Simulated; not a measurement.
# Ag2Cl6Cs2, r2SCAN: a self-consistent calculation at fixed positions

Program: an electronic-structure code (development build), plane waves with its own PAW datasets. The cell is a known structure type with other elements put in, at an estimated volume. It was generated, and needn't be a real material.

## Input

Lengths are in Å, energies in eV and positions fractional. Keys for the starting density, mixing and convergence are left out.

```yaml
crystal:
  lattice:
    - [-3.629367, 3.629367, 4.835337]
    - [3.629367, -3.629367, 4.835337]
    - [3.629367, 3.629367, -4.835337]
  atoms:
    - { symbol: Ag, position: [0.5, 0.0, 0.5] }
    - { symbol: Ag, position: [0.0, 0.5, 0.5] }
    - { symbol: Cl, position: [0.75, 0.25, 0.5] }
    - { symbol: Cl, position: [0.25, 0.75, 0.5] }
    - { symbol: Cs, position: [0.25, 0.25, 0.0] }
    - { symbol: Cs, position: [0.75, 0.75, 0.0] }
    - { symbol: Cl, position: [0.73, 0.23, 0.96] }
    - { symbol: Cl, position: [0.23, 0.27, 0.5] }
    - { symbol: Cl, position: [0.27, 0.77, 0.04] }
    - { symbol: Cl, position: [0.77, 0.73, 0.5] }
kpoints:
  mp_grid: { grid: [3, 3, 4], shift: [0.0, 0.0, 0.0] }
magnetization:
  spin_polarized: false
scf:
  occupations: { method: fermi_dirac }
  lower_state_search: "off"
hamiltonian:
  pseudopotentials: { kind: paw }
  xc: r2scan
basis:
  ecutwfc: 500
```

## Result

- Free energy: -33093.9673 eV per cell, -3309.3967 eV per atom (its zero depends on the PAW datasets)
- Energy extrapolated to zero smearing: -33093.9362 eV per cell
- Valence electrons: 98
- k-points at the start of the run: 14
- Spin: not polarised

Electrons near each atom are the smooth valence density's integral over a sphere (radii in Å: Ag 1.40, Cl 1.28, Cs 1.40). The spheres may overlap, only waves up to 11 Å⁻¹ are summed, and the values aren't ionic charges.

| Atom | Electrons |
|---|---|
| Ag 1 | 18.14 |
| Ag 2 | 18.14 |
| Cl 3 | 6.27 |
| Cl 4 | 6.27 |
| Cs 5 | 6.69 |
| Cs 6 | 6.69 |
| Cl 7 | 6.26 |
| Cl 8 | 6.26 |
| Cl 9 | 6.26 |
| Cl 10 | 6.26 |

Long-wave Fourier components of the smooth valence density, as its integral over the cell times exp(-iG·r), in electrons:

| h k l | d, Å | Re | Im |
|---|---|---|---|
| 0 0 1 | 5.133 | -31.9 | 0.00 |
| 1 -1 0 | 5.133 | -31.9 | 0.00 |
| 1 1 -1 | 4.835 | 31.3 | 0.00 |
| 1 -1 1 | 3.629 | 28.0 | 0.00 |
| 1 -1 -1 | 3.629 | 28.0 | 0.00 |
| 0 2 -1 | 3.519 | -27.3 | 0.00 |
| 1 1 0 | 3.519 | -27.3 | 0.00 |
| 1 1 -2 | 3.519 | -27.3 | 0.00 |
| 2 0 -1 | 3.519 | -27.3 | 0.00 |
| 0 1 1 | 3.078 | 3.63 | 0.00 |
| 0 1 -2 | 3.078 | -3.63 | 0.00 |
| 1 0 1 | 3.078 | -3.63 | 0.00 |
| 1 0 -2 | 3.078 | 3.63 | 0.00 |
| 1 -2 0 | 3.078 | -3.63 | 0.00 |

This state isn't known to be the ground state.
